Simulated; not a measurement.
# In2Au6Te4, a composed functional +U: a self-consistent calculation at fixed positions

Program: an electronic-structure code (development build), plane waves with its own PAW datasets. The cell is a known structure type with other elements put in, at an estimated volume. It was generated, and needn't be a real material.

## Input

Lengths are in Å, energies in eV and positions fractional. Keys for the starting density, mixing and convergence are left out.

```yaml
crystal:
  lattice:
    - [5.387418, 0.0, 0.0]
    - [0.0, 6.417192, 0.0]
    - [0.0, 0.0, 8.609531]
  atoms:
    - { symbol: In, position: [0.25, 0.5, 0.57444] }
    - { symbol: In, position: [0.75, 0.5, 0.42556] }
    - { symbol: Au, position: [0.25, 0.20949, 0.78478] }
    - { symbol: Au, position: [0.25, 0.79051, 0.78478] }
    - { symbol: Au, position: [0.75, 0.79051, 0.21522] }
    - { symbol: Au, position: [0.75, 0.20949, 0.21522] }
    - { symbol: Au, position: [0.0, 0.0, 0.0] }
    - { symbol: Au, position: [0.5, 0.0, 0.0] }
    - { symbol: Te, position: [0.25, 0.0, 0.3741] }
    - { symbol: Te, position: [0.75, 0.0, 0.6259] }
    - { symbol: Te, position: [0.25, 0.5, 0.1328] }
    - { symbol: Te, position: [0.75, 0.5, 0.8672] }
kpoints:
  mp_grid: { grid: [4, 3, 2], shift: [0.0, 0.5, 0.0] }
magnetization:
  spin_polarized: false
scf:
  occupations: { method: fermi_dirac }
  lower_state_search: "off"
hamiltonian:
  pseudopotentials: { kind: paw }
  xc: { exchange: r2scan, correlation: pbe }
  hubbard:
    projectors: all-electron-ortho-atomic
    sites: [{ species: In, l: d, u_eff: 7.09 }]
basis:
  ecutwfc: 500
```

## Result

- Free energy: -118165.9128 eV per cell, -9847.1594 eV per atom (its zero depends on the PAW datasets)
- Energy extrapolated to zero smearing: -118165.8118 eV per cell
- Valence electrons: 204
- k-points at the start of the run: 12
- Spin: not polarised

Electrons near each atom are the smooth valence density's integral over a sphere (radii in Å: In 1.40, Au 1.40, Te 1.40). The spheres may overlap, only waves up to 11 Å⁻¹ are summed, and the values aren't ionic charges.

| Atom | Electrons |
|---|---|
| In 1 | 11.47 |
| In 2 | 11.47 |
| Au 3 | 17.91 |
| Au 4 | 17.91 |
| Au 5 | 17.91 |
| Au 6 | 17.91 |
| Au 7 | 18.01 |
| Au 8 | 18.01 |
| Te 9 | 13.86 |
| Te 10 | 13.86 |
| Te 11 | 13.87 |
| Te 12 | 13.87 |

Eigenvalues of the Hubbard occupation matrices (for one spin):

- In 1 4d: 1.00 1.00 1.00 1.00 1.00
- In 2 4d: 1.00 1.00 1.00 1.00 1.00

Long-wave Fourier components of the smooth valence density, as its integral over the cell times exp(-iG·r), in electrons:

| h k l | d, Å | Re | Im |
|---|---|---|---|
| 0 0 1 | 8.610 | 28.8 | 0.00 |
| 0 1 0 | 6.417 | 28.5 | 0.00 |
| 0 1 1 | 5.145 | 18.3 | 0.00 |
| 0 1 -1 | 5.145 | 18.3 | 0.00 |
| 1 0 1 | 4.567 | 32.5 | 0.00 |
| 1 0 -1 | 4.567 | -32.5 | 0.00 |
| 0 0 2 | 4.305 | -15.3 | 0.00 |
| 1 1 1 | 3.721 | 6.23 | 0.00 |
| 1 1 -1 | 3.721 | -6.23 | 0.00 |
| 1 -1 1 | 3.721 | 6.23 | 0.00 |
| 1 -1 -1 | 3.721 | -6.23 | 0.00 |
| 0 1 2 | 3.575 | 6.29 | 0.00 |
| 0 1 -2 | 3.575 | 6.29 | 0.00 |
| 1 0 2 | 3.363 | 8.57 | 0.00 |

This state isn't known to be the ground state.
